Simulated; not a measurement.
# V2Sm2O8, a composed functional: a self-consistent calculation at fixed positions

Program: an electronic-structure code (development build), plane waves with its own PAW datasets. The cell is a known structure type with other elements put in, at an estimated volume. It was generated, and needn't be a real material.

## Input

Lengths are in Å, energies in eV and positions fractional. Keys for the starting density, mixing and convergence are left out.

```yaml
crystal:
  lattice:
    - [-3.70004552, 3.70004552, 3.24188137]
    - [3.70004552, -3.70004552, 3.24188137]
    - [3.70004552, 3.70004552, -3.24188137]
  atoms:
    - { symbol: V, position: [0.625, 0.375, 0.25] }
    - { symbol: V, position: [0.375, 0.625, 0.75] }
    - { symbol: Sm, position: [0.875, 0.125, 0.75] }
    - { symbol: Sm, position: [0.125, 0.875, 0.25] }
    - { symbol: O, position: [0.637, 0.208, 0.429] }
    - { symbol: O, position: [0.208, 0.279, 0.571] }
    - { symbol: O, position: [0.279, 0.208, 0.071] }
    - { symbol: O, position: [0.208, 0.637, 0.929] }
    - { symbol: O, position: [0.363, 0.792, 0.571] }
    - { symbol: O, position: [0.792, 0.363, 0.071] }
    - { symbol: O, position: [0.721, 0.792, 0.929] }
    - { symbol: O, position: [0.792, 0.721, 0.429] }
kpoints:
  mp_grid: { grid: [4, 4, 4], shift: [0.5, 0.5, 0.5] }
magnetization:
  spin_polarized: false
scf:
  occupations: { method: fermi_dirac }
  lower_state_search: "off"
hamiltonian:
  pseudopotentials: { kind: paw }
  xc: { exchange: { pbe: 0.56, rpw86: 0.44 }, correlation: lyp }
basis:
  ecutwfc: 420
```

## Result

- Free energy: -26948.6038 eV per cell, -2245.7170 eV per atom (its zero depends on the PAW datasets)
- Energy extrapolated to zero smearing: -26947.9853 eV per cell
- Valence electrons: 106
- k-points at the start of the run: 11
- Spin: not polarised

Electrons near each atom are the smooth valence density's integral over a sphere (radii in Å: V 1.40, Sm 1.40, O 0.95). The spheres may overlap, only waves up to 11 Å⁻¹ are summed, and the values aren't ionic charges.

| Atom | Electrons |
|---|---|
| V 1 | 14.81 |
| V 2 | 14.81 |
| Sm 3 | 13.53 |
| Sm 4 | 13.53 |
| O 5 | 5.72 |
| O 6 | 5.72 |
| O 7 | 5.72 |
| O 8 | 5.72 |
| O 9 | 5.72 |
| O 10 | 5.72 |
| O 11 | 5.72 |
| O 12 | 5.72 |

Long-wave Fourier components of the smooth valence density, as its integral over the cell times exp(-iG·r), in electrons:

| h k l | d, Å | Re | Im |
|---|---|---|---|
| 0 1 0 | 4.877 | -1.22 | 0.00 |
| 0 1 -1 | 4.877 | 1.22 | 0.00 |
| 1 0 0 | 4.877 | -1.22 | 0.00 |
| 1 0 -1 | 4.877 | -1.22 | 0.00 |
| 1 -1 1 | 3.700 | -46.3 | 0.00 |
| 1 -1 -1 | 3.700 | 46.3 | 0.00 |
| 0 1 1 | 2.948 | -9.77 | 0.00 |
| 0 1 -2 | 2.948 | 9.77 | 0.00 |
| 1 0 1 | 2.948 | 9.77 | 0.00 |
| 1 0 -2 | 2.948 | 9.77 | 0.00 |
| 1 -2 0 | 2.948 | 9.77 | 0.00 |
| 1 -2 1 | 2.948 | 9.77 | 0.00 |
| 2 -1 0 | 2.948 | 9.77 | 0.00 |
| 2 -1 -1 | 2.948 | -9.77 | 0.00 |

A later search on this cell and these settings reached a state 21 meV per atom lower, so the state above isn't the ground state.
